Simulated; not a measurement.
# MnNiF5, r2SCAN: a self-consistent calculation at fixed positions

Program: an electronic-structure code (development build), plane waves with its own PAW datasets. The cell is a known structure type with other elements put in, at an estimated volume. It was generated, and needn't be a real material.

## Input

Lengths are in Å, energies in eV and positions fractional. Keys for the starting density, mixing and convergence are left out.

```yaml
crystal:
  lattice:
    - [0.0, 0.0, 3.50975501]
    - [3.66470147, -3.05996081, 1.754878]
    - [3.66470147, 3.05996081, -1.754878]
  atoms:
    - { symbol: Mn, position: [0.0, 0.0, 0.0] }
    - { symbol: Ni, position: [0.0, 0.5, 0.5] }
    - { symbol: F, position: [0.0, 0.742, 0.742] }
    - { symbol: F, position: [0.0, 0.258, 0.258] }
    - { symbol: F, position: [0.5, 0.5, 0.5] }
    - { symbol: F, position: [0.709, 0.791, 0.209] }
    - { symbol: F, position: [0.291, 0.209, 0.791] }
kpoints:
  mp_grid: { grid: [6, 4, 4], shift: [0.5, 0.0, 0.0] }
magnetization:
  spin_polarized: false
scf:
  occupations: { method: fermi_dirac }
  lower_state_search: "off"
hamiltonian:
  pseudopotentials: { kind: paw }
  xc: r2scan
basis:
  ecutwfc: 500
```

## Result

- Free energy: -13795.4096 eV per cell, -1970.7728 eV per atom (its zero depends on the PAW datasets)
- Energy extrapolated to zero smearing: -13795.2438 eV per cell
- Valence electrons: 68
- k-points at the start of the run: 30
- Spin: not polarised

Electrons near each atom are the smooth valence density's integral over a sphere (radii in Å: Mn 1.40, Ni 1.38, F 0.96). The spheres may overlap, only waves up to 11 Å⁻¹ are summed, and the values aren't ionic charges.

| Atom | Electrons |
|---|---|
| Mn 1 | 14.46 |
| Ni 2 | 20.04 |
| F 3 | 6.81 |
| F 4 | 6.81 |
| F 5 | 6.86 |
| F 6 | 6.77 |
| F 7 | 6.77 |

Long-wave Fourier components of the smooth valence density, as its integral over the cell times exp(-iG·r), in electrons:

| h k l | d, Å | Re | Im |
|---|---|---|---|
| 0 0 1 | 4.698 | -6.90 | 0.00 |
| 0 1 0 | 4.698 | -6.90 | 0.00 |
| 0 1 1 | 3.665 | 31.6 | 0.00 |
| 1 0 -1 | 3.166 | -9.22 | 0.00 |
| 1 1 0 | 3.166 | -9.22 | 0.00 |
| 0 1 -1 | 3.060 | 30.9 | 0.00 |
| 1 0 0 | 3.045 | 26.5 | 0.00 |
| 1 1 -1 | 3.045 | 26.5 | 0.00 |
| 0 0 2 | 2.349 | 7.78 | 0.00 |
| 0 2 0 | 2.349 | 7.78 | 0.00 |
| 1 -1 -1 | 2.342 | 4.18 | 0.00 |
| 1 1 1 | 2.342 | 4.18 | 0.00 |
| 1 2 0 | 2.342 | 4.18 | 0.00 |
| 1 0 -2 | 2.342 | 4.18 | 0.00 |

This state isn't known to be the ground state.
